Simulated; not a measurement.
# TlK2F6Pb, HSE06: a self-consistent calculation at fixed positions

Program: an electronic-structure code (development build), plane waves with its own PAW datasets. The cell is a known structure type with other elements put in, at an estimated volume. It was generated, and needn't be a real material.

## Input

Lengths are in Å, energies in eV and positions fractional. Keys for the starting density, mixing and convergence are left out.

```yaml
crystal:
  lattice:
    - [0.0, 4.729346, 4.729346]
    - [4.729346, 0.0, 4.729346]
    - [4.729346, 4.729346, 0.0]
  atoms:
    - { symbol: Tl, position: [0.5, 0.5, 0.5] }
    - { symbol: K, position: [0.25, 0.25, 0.25] }
    - { symbol: K, position: [0.75, 0.75, 0.75] }
    - { symbol: F, position: [0.77, 0.23, 0.23] }
    - { symbol: F, position: [0.23, 0.77, 0.23] }
    - { symbol: F, position: [0.23, 0.77, 0.77] }
    - { symbol: F, position: [0.77, 0.23, 0.77] }
    - { symbol: F, position: [0.23, 0.23, 0.77] }
    - { symbol: F, position: [0.77, 0.77, 0.23] }
    - { symbol: Pb, position: [0.0, 0.0, 0.0] }
kpoints:
  mp_grid: { grid: [2, 2, 2], shift: [0, 0, 0] }
magnetization:
  spin_polarized: false
scf:
  occupations: { method: fermi_dirac }
hamiltonian:
  pseudopotentials: { kind: paw }
  xc: hse06
basis:
  ecutwfc: 420
```

## Result

The hybrid ran on the mesh above. Its free energy and density were then corrected to a 4×4×4 mesh, by adding the change that a PBE run showed between the two meshes.

- Free energy: -31288.7358 eV per cell, -3128.8736 eV per atom (its zero depends on the PAW datasets)
- Valence electrons: 87
- k-points at the start of the run: 3
- Spin: not polarised

Electrons near each atom are the smooth valence density's integral over a sphere (radii in Å: Tl 1.40, K 1.40, F 0.96, Pb 1.40). The spheres may overlap, only waves up to 11 Å⁻¹ are summed, and the values aren't ionic charges.

| Atom | Electrons |
|---|---|
| Tl 1 | 11.15 |
| K 2 | 7.77 |
| K 3 | 7.77 |
| F 4 | 6.71 |
| F 5 | 6.71 |
| F 6 | 6.71 |
| F 7 | 6.71 |
| F 8 | 6.71 |
| F 9 | 6.71 |
| Pb 10 | 12.07 |

Long-wave Fourier components of the smooth valence density, as its integral over the cell times exp(-iG·r), in electrons:

| h k l | d, Å | Re | Im |
|---|---|---|---|
| 0 1 0 | 5.461 | 5.62 | 0.00 |
| 1 0 0 | 5.461 | 5.62 | 0.00 |
| 1 1 1 | 5.461 | 5.62 | 0.00 |
| 0 0 1 | 5.461 | 5.62 | 0.00 |
| 0 1 1 | 4.729 | 20.0 | 0.00 |
| 1 0 1 | 4.729 | 20.0 | 0.00 |
| 1 1 0 | 4.729 | 20.0 | 0.00 |
| 1 2 1 | 3.344 | 16.0 | 0.00 |
| 2 1 1 | 3.344 | 16.0 | 0.00 |
| 0 1 -1 | 3.344 | 16.0 | 0.00 |
| 1 0 -1 | 3.344 | 16.0 | 0.00 |
| 1 1 2 | 3.344 | 16.0 | 0.00 |
| 1 -1 0 | 3.344 | 16.0 | 0.00 |
| 0 2 1 | 2.852 | -0.78 | 0.00 |

This state isn't known to be the ground state.
